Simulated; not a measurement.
# Zn2, PBE: a self-consistent calculation at fixed positions

Program: an electronic-structure code (development build), plane waves with its own PAW datasets. The system is an isolated atom, molecule or cluster in a periodic box.

## Input

Lengths are in Å, energies in eV and positions fractional. Keys for the starting density, mixing and convergence are left out.

```yaml
crystal:
  lattice:
    - [8.037828, 0.0, 0.0]
    - [0.0, 9.477573, 0.0]
    - [0.0, 0.0, 10.618768]
  atoms:
    - { symbol: Zn, position: [0.075683, 0.492937, 0.328881] }
    - { symbol: Zn, position: [0.810717, 0.435514, 0.566956] }
kpoints:
  mp_grid: { grid: [1, 1, 1], shift: [0.0, 0.0, 0.0] }
magnetization:
  spin_polarized: false
scf:
  occupations: { method: fermi_dirac }
  lower_state_search: "off"
hamiltonian:
  pseudopotentials: { kind: paw }
  xc: pbe
basis:
  ecutwfc: 420
```

## Result

- Free energy: -6635.9022 eV per cell, -3317.9511 eV per atom (its zero depends on the PAW datasets)
- Energy extrapolated to zero smearing: -6635.9022 eV per cell
- Valence electrons: 24
- k-points at the start of the run: 1
- Spin: not polarised

Electrons near each atom are the smooth valence density's integral over a sphere (radii in Å: Zn 1.40). The spheres may overlap, only waves up to 11 Å⁻¹ are summed, and the values aren't ionic charges.

| Atom | Electrons |
|---|---|
| Zn 1 | 10.83 |
| Zn 2 | 10.83 |

Long-wave Fourier components of the smooth valence density, as its integral over the cell times exp(-iG·r), in electrons:

| h k l | d, Å | Re | Im |
|---|---|---|---|
| 0 0 1 | 10.619 | -16.0 | -5.45 |
| 0 1 0 | 9.478 | -22.0 | -5.03 |
| 1 0 0 | 8.038 | 14.2 | 5.30 |
| 0 1 1 | 7.071 | 15.9 | 9.80 |
| 0 1 -1 | 7.071 | 13.2 | -1.36 |
| 1 0 1 | 6.409 | -16.9 | -13.7 |
| 1 0 -1 | 6.409 | 0.22 | 0.01 |
| 1 1 0 | 6.130 | -9.57 | -6.29 |
| 1 -1 0 | 6.130 | -17.0 | -2.27 |
| 0 0 2 | 5.309 | 1.23 | 0.95 |
| 1 1 1 | 5.309 | 12.4 | 16.0 |
| 1 1 -1 | 5.309 | -3.84 | -1.00 |
| 1 -1 1 | 5.309 | 18.7 | 9.26 |
| 1 -1 -1 | 5.309 | 3.49 | -0.69 |

This state isn't known to be the ground state.
